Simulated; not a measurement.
# Sr2Mo2Te8, a composed functional: a self-consistent calculation at fixed positions

Program: an electronic-structure code (development build), plane waves with its own PAW datasets. The cell is a known structure type with other elements put in, at an estimated volume. It was generated, and needn't be a real material.

## Input

Lengths are in Å, energies in eV and positions fractional. Keys for the starting density, mixing and convergence are left out.

```yaml
crystal:
  lattice:
    - [0.0, 7.113835, 0.0]
    - [7.113835, 0.0, 0.0]
    - [3.556918, 3.556918, -7.928405]
  atoms:
    - { symbol: Sr, position: [0.875, 0.625, 0.75] }
    - { symbol: Sr, position: [0.125, 0.375, 0.25] }
    - { symbol: Mo, position: [0.375, 0.125, 0.75] }
    - { symbol: Mo, position: [0.625, 0.875, 0.25] }
    - { symbol: Te, position: [0.1579, 0.2806, 0.9134] }
    - { symbol: Te, position: [0.7806, 0.9287, 0.4134] }
    - { symbol: Te, position: [0.4287, 0.806, 0.9134] }
    - { symbol: Te, position: [0.306, 0.6579, 0.4134] }
    - { symbol: Te, position: [0.8421, 0.7194, 0.0866] }
    - { symbol: Te, position: [0.2194, 0.0713, 0.5866] }
    - { symbol: Te, position: [0.5713, 0.194, 0.0866] }
    - { symbol: Te, position: [0.694, 0.3421, 0.5866] }
kpoints:
  mp_grid: { grid: [3, 3, 3], shift: [0.0, 0.0, 0.0] }
magnetization:
  spin_polarized: false
scf:
  occupations: { method: cold, width: 0.0244 }
  lower_state_search: "off"
hamiltonian:
  pseudopotentials: { kind: paw }
  xc: { exchange: r2scan, correlation: pbe }
basis:
  ecutwfc: 500
```

## Result

- Free energy: -73001.0217 eV per cell, -6083.4185 eV per atom (its zero depends on the PAW datasets)
- Energy extrapolated to zero smearing: -73001.0217 eV per cell
- Valence electrons: 176
- k-points at the start of the run: 6
- Spin: not polarised

Electrons near each atom are the smooth valence density's integral over a sphere (radii in Å: Sr 1.40, Mo 1.40, Te 1.40). The spheres may overlap, only waves up to 11 Å⁻¹ are summed, and the values aren't ionic charges.

| Atom | Electrons |
|---|---|
| Sr 1 | 7.97 |
| Sr 2 | 7.97 |
| Mo 3 | 13.38 |
| Mo 4 | 13.38 |
| Te 5 | 14.34 |
| Te 6 | 14.34 |
| Te 7 | 14.34 |
| Te 8 | 14.34 |
| Te 9 | 14.34 |
| Te 10 | 14.34 |
| Te 11 | 14.34 |
| Te 12 | 14.34 |

Long-wave Fourier components of the smooth valence density, as its integral over the cell times exp(-iG·r), in electrons:

| h k l | d, Å | Re | Im |
|---|---|---|---|
| 0 1 1 | 6.491 | 20.2 | 0.00 |
| 1 0 1 | 6.491 | 20.2 | 0.00 |
| 0 1 0 | 6.491 | 20.2 | 0.00 |
| 1 0 0 | 6.491 | -20.2 | 0.00 |
| 1 1 0 | 4.247 | -35.4 | 0.00 |
| 1 1 2 | 4.247 | 35.4 | 0.00 |
| 1 -1 1 | 4.247 | 35.4 | 0.00 |
| 1 -1 -1 | 4.247 | -35.4 | 0.00 |
| 0 1 2 | 4.243 | -25.8 | 0.00 |
| 1 0 2 | 4.243 | 25.8 | 0.00 |
| 0 1 -1 | 4.243 | -25.8 | 0.00 |
| 1 0 -1 | 4.243 | -25.8 | 0.00 |
| 0 0 2 | 3.964 | 11.4 | 0.00 |
| 0 2 1 | 3.557 | -19.1 | 0.00 |

This state isn't known to be the ground state.
